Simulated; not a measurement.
# O4Er4Se2, a composed functional: a self-consistent calculation at fixed positions

Program: an electronic-structure code (development build), plane waves with its own PAW datasets. The cell is strained, with displaced atoms. It was generated, and needn't be a real material.

## Input

Lengths are in Å, energies in eV and positions fractional. Keys for the starting density, mixing and convergence are left out.

```yaml
crystal:
  lattice:
    - [5.57549, 3.194856, -0.006019]
    - [-1.864202, 3.204738, -0.018493]
    - [3.730937, -0.03651, 6.586941]
  atoms:
    - { symbol: O, position: [0.352875, 0.31927, 0.625097] }
    - { symbol: O, position: [0.845904, 0.815796, 0.617872] }
    - { symbol: O, position: [0.151729, 0.209372, 0.376777] }
    - { symbol: O, position: [0.633951, 0.680548, 0.394668] }
    - { symbol: Er, position: [0.024969, 0.632155, 0.307531] }
    - { symbol: Er, position: [0.511876, 0.123829, 0.271376] }
    - { symbol: Er, position: [0.488588, 0.867869, 0.711916] }
    - { symbol: Er, position: [0.973942, 0.321251, 0.702534] }
    - { symbol: Se, position: [0.028262, 0.033308, 0.981355] }
    - { symbol: Se, position: [0.51904, 0.468929, 0.997029] }
kpoints:
  mp_grid: { grid: [3, 5, 3], shift: [0.0, 0.5, 0.0] }
magnetization:
  spin_polarized: false
scf:
  occupations: { method: gaussian, width: 0.0284 }
hamiltonian:
  pseudopotentials: { kind: paw }
  xc: { exchange: r2scan, correlation: pbe }
basis:
  ecutwfc: 500
```

## Result

- Free energy: -61626.2485 eV per cell, -6162.6248 eV per atom (its zero depends on the PAW datasets)
- Energy extrapolated to zero smearing: -61626.2377 eV per cell
- Valence electrons: 144
- k-points at the start of the run: 23
- Spin: not polarised

Electrons near each atom are the smooth valence density's integral over a sphere (radii in Å: O 0.95, Er 1.40, Se 1.40). The spheres may overlap, only waves up to 11 Å⁻¹ are summed, and the values aren't ionic charges.

| Atom | Electrons |
|---|---|
| O 1 | 5.75 |
| O 2 | 5.90 |
| O 3 | 5.88 |
| O 4 | 5.76 |
| Er 5 | 20.30 |
| Er 6 | 20.12 |
| Er 7 | 20.27 |
| Er 8 | 20.22 |
| Se 9 | 15.24 |
| Se 10 | 15.39 |

Long-wave Fourier components of the smooth valence density, as its integral over the cell times exp(-iG·r), in electrons:

| h k l | d, Å | Re | Im |
|---|---|---|---|
| 0 0 1 | 6.580 | -7.62 | 2.43 |
| 1 0 0 | 5.779 | -1.24 | -0.89 |
| 1 0 1 | 5.770 | -7.91 | 1.09 |
| 1 0 -1 | 3.626 | -1.10 | -2.31 |
| 1 0 2 | 3.620 | 6.98 | 7.11 |
| 0 1 -1 | 3.578 | 0.31 | -10.5 |
| 0 1 0 | 3.559 | 3.45 | -7.19 |
| 0 0 2 | 3.290 | -27.9 | 1.55 |
| 1 -1 1 | 3.220 | -17.6 | 0.01 |
| 2 0 1 | 3.213 | -14.6 | -5.49 |
| 1 1 0 | 3.202 | -19.6 | -5.58 |
| 1 -1 2 | 2.901 | 71.5 | -3.95 |
| 1 1 -1 | 2.890 | -1.00 | -7.72 |
| 2 0 0 | 2.889 | 70.5 | -6.33 |

This state isn't known to be the ground state.
